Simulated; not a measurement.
# MnCl2, PBE: a self-consistent calculation at fixed positions

Program: an electronic-structure code (development build), plane waves with its own PAW datasets. The cell is a known structure type with other elements put in, then strained and with its atoms displaced. It was generated, and needn't be a real material.

## Input

Lengths are in Å, energies in eV and positions fractional. Keys for the starting density, mixing and convergence are left out.

```yaml
crystal:
  lattice:
    - [3.656078, 0.019739, -0.011324]
    - [-1.810944, 3.195841, -0.014166]
    - [-0.018564, -0.037534, 6.083774]
  atoms:
    - { symbol: Mn, position: [0.898175, 0.07647, 0.984479] }
    - { symbol: Cl, position: [0.316832, 0.749267, 0.263058] }
    - { symbol: Cl, position: [0.412569, 0.177827, 0.698591] }
kpoints:
  mp_grid: { grid: [6, 6, 3], shift: [0.5, 0.0, 0.5] }
magnetization:
  spin_polarized: false
scf:
  occupations: { method: fermi_dirac }
  lower_state_search: "off"
hamiltonian:
  pseudopotentials: { kind: paw }
  xc: pbe
basis:
  ecutwfc: 420
```

## Result

- Free energy: -6057.1938 eV per cell, -2019.0646 eV per atom (its zero depends on the PAW datasets)
- Energy extrapolated to zero smearing: -6057.0415 eV per cell
- Valence electrons: 29
- k-points at the start of the run: 54
- Spin: not polarised

Electrons near each atom are the smooth valence density's integral over a sphere (radii in Å: Mn 1.40, Cl 1.28). The spheres may overlap, only waves up to 11 Å⁻¹ are summed, and the values aren't ionic charges.

| Atom | Electrons |
|---|---|
| Mn 1 | 13.82 |
| Cl 2 | 6.10 |
| Cl 3 | 6.12 |

Long-wave Fourier components of the smooth valence density, as the integral over the cell of the density times exp(-iG·r), in electrons:

| h k l | d, Å | Re | Im |
|---|---|---|---|
| 0 0 1 | 6.083 | 10.9 | 1.03 |
| 0 1 0 | 3.205 | 11.1 | -4.56 |
| 1 0 0 | 3.191 | 3.80 | 0.95 |
| 1 -1 0 | 3.161 | 1.58 | 7.39 |
| 0 0 2 | 3.042 | 3.82 | 0.44 |
| 0 1 -1 | 2.850 | 2.01 | -6.21 |
| 1 0 -1 | 2.839 | 10.7 | 7.14 |
| 0 1 1 | 2.821 | 14.7 | -1.78 |
| 1 0 1 | 2.812 | 7.01 | 6.13 |
| 1 -1 1 | 2.806 | 7.76 | 13.3 |
| 1 -1 -1 | 2.804 | 0.98 | 6.22 |
| 0 1 -2 | 2.220 | 7.06 | -5.25 |
| 1 0 -2 | 2.214 | 9.82 | 5.20 |
| 0 1 2 | 2.193 | 6.09 | -3.24 |

This state isn't known to be the ground state. Spin polarisation was switched off, and a magnetic state may lie much lower.
